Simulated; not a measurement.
# Pr4Pb2Zn10, a composed functional: a self-consistent calculation at fixed positions

Program: an electronic-structure code (development build), plane waves with its own PAW datasets. The cell is strained, with displaced atoms. It was generated, and needn't be a real material.

## Input

Lengths are in Å, energies in eV and positions fractional. Keys for the starting density, mixing and convergence are left out.

```yaml
crystal:
  lattice:
    - [4.360515, 0.019104, -0.01303]
    - [2.144665, -8.209263, 0.124144]
    - [0.026634, 0.143354, -9.090873]
  atoms:
    - { symbol: Pr, position: [0.782411, 0.375634, 0.752503] }
    - { symbol: Pr, position: [0.222102, 0.617816, 0.254058] }
    - { symbol: Pr, position: [0.974142, 0.974246, 0.015883] }
    - { symbol: Pr, position: [0.988362, 0.983791, 0.484812] }
    - { symbol: Pb, position: [0.393793, 0.108537, 0.766733] }
    - { symbol: Pb, position: [0.588098, 0.915861, 0.254959] }
    - { symbol: Zn, position: [0.138503, 0.618046, 0.865286] }
    - { symbol: Zn, position: [0.781055, 0.337579, 0.42415] }
    - { symbol: Zn, position: [0.895595, 0.372414, 0.112089] }
    - { symbol: Zn, position: [0.19255, 0.624738, 0.592543] }
    - { symbol: Zn, position: [0.33671, 0.310542, 0.997082] }
    - { symbol: Zn, position: [0.621105, 0.701893, 0.47215] }
    - { symbol: Zn, position: [0.712976, 0.719305, 0.998494] }
    - { symbol: Zn, position: [0.351571, 0.316133, 0.523381] }
    - { symbol: Zn, position: [0.493561, 0.772147, 0.746968] }
    - { symbol: Zn, position: [0.344631, 0.198774, 0.242004] }
kpoints:
  mp_grid: { grid: [4, 3, 2], shift: [0.0, 0.0, 0.0] }
magnetization:
  spin_polarized: false
scf:
  occupations: { method: cold, width: 0.2347 }
  lower_state_search: "off"
hamiltonian:
  pseudopotentials: { kind: paw }
  xc: { exchange: { b88: 0.23, pbe: 0.77 }, correlation: lyp }
basis:
  ecutwfc: 420
```

## Result

- Free energy: -84750.4124 eV per cell, -5296.9008 eV per atom (its zero depends on the PAW datasets)
- Energy extrapolated to zero smearing: -84750.1508 eV per cell
- Valence electrons: 200
- k-points at the start of the run: 14
- Spin: not polarised

Electrons near each atom are the smooth valence density's integral over a sphere (radii in Å: Pr 1.40, Pb 1.40, Zn 1.40). The spheres may overlap, only waves up to 11 Å⁻¹ are summed, and the values aren't ionic charges.

| Atom | Electrons |
|---|---|
| Pr 1 | 10.51 |
| Pr 2 | 10.46 |
| Pr 3 | 10.51 |
| Pr 4 | 10.48 |
| Pb 5 | 12.33 |
| Pb 6 | 12.51 |
| Zn 7 | 11.57 |
| Zn 8 | 11.51 |
| Zn 9 | 11.51 |
| Zn 10 | 11.53 |
| Zn 11 | 11.63 |
| Zn 12 | 11.52 |
| Zn 13 | 11.60 |
| Zn 14 | 11.63 |
| Zn 15 | 11.42 |
| Zn 16 | 11.50 |

Long-wave Fourier components of the smooth valence density, as its integral over the cell times exp(-iG·r), in electrons:

| h k l | d, Å | Re | Im |
|---|---|---|---|
| 0 0 1 | 9.087 | -1.95 | -0.11 |
| 0 1 0 | 8.216 | -12.5 | 0.42 |
| 0 1 -1 | 6.192 | 11.4 | 7.19 |
| 0 1 1 | 6.001 | -6.30 | -8.02 |
| 0 0 2 | 4.544 | 8.66 | 2.22 |
| 1 0 0 | 4.223 | -13.1 | -8.65 |
| 1 1 0 | 4.205 | -19.3 | 3.30 |
| 0 2 0 | 4.108 | -29.0 | 3.71 |
| 0 1 -2 | 4.030 | -5.77 | -3.24 |
| 0 1 2 | 3.924 | -17.0 | 2.55 |
| 1 0 1 | 3.850 | 19.4 | -3.05 |
| 1 1 -1 | 3.820 | -18.4 | -4.05 |
| 1 1 1 | 3.813 | -15.9 | 9.33 |
| 1 0 -1 | 3.810 | 0.49 | 4.63 |

This state isn't known to be the ground state.
